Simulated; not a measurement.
# Ca4Bi2, PBE: a self-consistent calculation at fixed positions

Program: an electronic-structure code (development build), plane waves with its own PAW datasets. The cell is strained, with displaced atoms. It was generated, and needn't be a real material.

## Input

Lengths are in Å, energies in eV and positions fractional. Keys for the starting density, mixing and convergence are left out.

```yaml
crystal:
  lattice:
    - [0.045078, 4.820329, 0.052851]
    - [4.789709, 0.045078, -0.004482]
    - [2.425246, 2.340102, -8.347424]
  atoms:
    - { symbol: Ca, position: [0.525196, 0.972917, 0.928908] }
    - { symbol: Ca, position: [0.003953, 0.434722, 0.98997] }
    - { symbol: Ca, position: [0.266184, 0.325757, 0.345172] }
    - { symbol: Ca, position: [0.739316, 0.581955, 0.721747] }
    - { symbol: Bi, position: [0.179568, 0.152002, 0.728425] }
    - { symbol: Bi, position: [0.868285, 0.839259, 0.294031] }
kpoints:
  mp_grid: { grid: [4, 4, 2], shift: [0.5, 0.0, 0.5] }
magnetization:
  spin_polarized: false
scf:
  occupations: { method: fermi_dirac }
  lower_state_search: "off"
hamiltonian:
  pseudopotentials: { kind: paw }
  xc: pbe
basis:
  ecutwfc: 420
```

## Result

- Free energy: -32062.3747 eV per cell, -5343.7291 eV per atom (its zero depends on the PAW datasets)
- Energy extrapolated to zero smearing: -32062.3530 eV per cell
- Valence electrons: 70
- k-points at the start of the run: 16
- Spin: not polarised

Electrons near each atom are the smooth valence density's integral over a sphere (radii in Å: Ca 1.40, Bi 1.40). The spheres may overlap, only waves up to 11 Å⁻¹ are summed, and the values aren't ionic charges.

| Atom | Electrons |
|---|---|
| Ca 1 | 8.64 |
| Ca 2 | 8.54 |
| Ca 3 | 8.37 |
| Ca 4 | 8.54 |
| Bi 5 | 13.16 |
| Bi 6 | 12.94 |

Long-wave Fourier components of the smooth valence density, as its integral over the cell times exp(-iG·r), in electrons:

| h k l | d, Å | Re | Im |
|---|---|---|---|
| 0 0 1 | 8.370 | 4.94 | 6.21 |
| 1 0 0 | 4.658 | 11.3 | -0.85 |
| 0 1 1 | 4.607 | 9.22 | -0.36 |
| 1 0 1 | 4.604 | 2.68 | -2.35 |
| 0 1 0 | 4.602 | 3.09 | -4.32 |
| 0 0 2 | 4.185 | -16.9 | 13.3 |
| 1 0 -1 | 3.688 | -4.73 | 6.99 |
| 0 1 2 | 3.638 | -5.79 | 2.43 |
| 0 1 -1 | 3.630 | -7.21 | 0.04 |
| 1 0 2 | 3.608 | -5.11 | -3.17 |
| 1 1 1 | 3.429 | 18.2 | -8.12 |
| 1 -1 0 | 3.365 | 15.3 | -1.51 |
| 1 1 0 | 3.189 | -25.0 | -3.71 |
| 1 1 2 | 3.158 | -9.52 | -7.10 |

This state isn't known to be the ground state.
